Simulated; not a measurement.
# Ba2ReO6V, a composed functional: a self-consistent calculation at fixed positions

Program: an electronic-structure code (development build), plane waves with its own PAW datasets. The cell is a known structure type with other elements put in, at an estimated volume. It was generated, and needn't be a real material.

## Input

Lengths are in Å, energies in eV and positions fractional. Keys for the starting density, mixing and convergence are left out.

```yaml
crystal:
  lattice:
    - [0.0, 3.981261, 3.981261]
    - [3.981261, 0.0, 3.981261]
    - [3.981261, 3.981261, 0.0]
  atoms:
    - { symbol: Ba, position: [0.25, 0.25, 0.25] }
    - { symbol: Ba, position: [0.75, 0.75, 0.75] }
    - { symbol: Re, position: [0.0, 0.0, 0.0], spin: 2.0 }
    - { symbol: O, position: [0.7575, 0.2425, 0.2425] }
    - { symbol: O, position: [0.2425, 0.7575, 0.2425] }
    - { symbol: O, position: [0.2425, 0.7575, 0.7575] }
    - { symbol: O, position: [0.7575, 0.2425, 0.7575] }
    - { symbol: O, position: [0.2425, 0.2425, 0.7575] }
    - { symbol: O, position: [0.7575, 0.7575, 0.2425] }
    - { symbol: V, position: [0.5, 0.5, 0.5], spin: 2.0 }
kpoints:
  mp_grid: { grid: [4, 4, 4], shift: [0.0, 0.0, 0.0] }
magnetization:
  spin_polarized: true
scf:
  occupations: { method: fermi_dirac }
hamiltonian:
  pseudopotentials: { kind: paw }
  xc: { exchange: { rpbe: 0.28, pbe: 0.72 }, correlation: lda }
basis:
  ecutwfc: 420
```

## Result

- Free energy: -29392.3478 eV per cell, -2939.2348 eV per atom (its zero depends on the PAW datasets)
- Energy extrapolated to zero smearing: -29392.2637 eV per cell
- Valence electrons: 84
- k-points at the start of the run: 8
- Spin: collinear
- Total spin moment of the cell: about 0.9 μB

Electrons near each atom are the smooth valence density's integral over a sphere (radii in Å: Ba 1.40, Re 1.40, O 0.95, V 1.40). The spheres may overlap, only waves up to 11 Å⁻¹ are summed, and the values aren't ionic charges. The spin moments are the program's own, from other spheres that don't overlap.

| Atom | Electrons | Spin moment, μB |
|---|---|---|
| Ba 1 | 7.48 | 0.00 |
| Ba 2 | 7.48 | 0.00 |
| Re 3 | 14.69 | -0.34 |
| O 4 | 5.81 | -0.02 |
| O 5 | 5.81 | -0.02 |
| O 6 | 5.81 | -0.02 |
| O 7 | 5.81 | -0.02 |
| O 8 | 5.81 | -0.02 |
| O 9 | 5.81 | -0.02 |
| V 10 | 12.58 | 1.27 |

Long-wave Fourier components of the smooth valence density, as its integral over the cell times exp(-iG·r), in electrons:

| h k l | d, Å | Re | Im |
|---|---|---|---|
| 0 0 1 | 4.597 | 2.24 | 0.00 |
| 0 1 0 | 4.597 | 2.24 | 0.00 |
| 1 0 0 | 4.597 | 2.24 | 0.00 |
| 1 1 1 | 4.597 | 2.24 | 0.00 |
| 0 1 1 | 3.981 | 19.9 | 0.00 |
| 1 0 1 | 3.981 | 19.9 | 0.00 |
| 1 1 0 | 3.981 | 19.9 | 0.00 |
| 1 2 1 | 2.815 | 12.9 | 0.00 |
| 2 1 1 | 2.815 | 12.9 | 0.00 |
| 0 1 -1 | 2.815 | 12.9 | 0.00 |
| 1 0 -1 | 2.815 | 12.9 | 0.00 |
| 1 1 2 | 2.815 | 12.9 | 0.00 |
| 1 -1 0 | 2.815 | 12.9 | 0.00 |
| 0 1 2 | 2.401 | -1.13 | 0.00 |

This state isn't known to be the ground state.
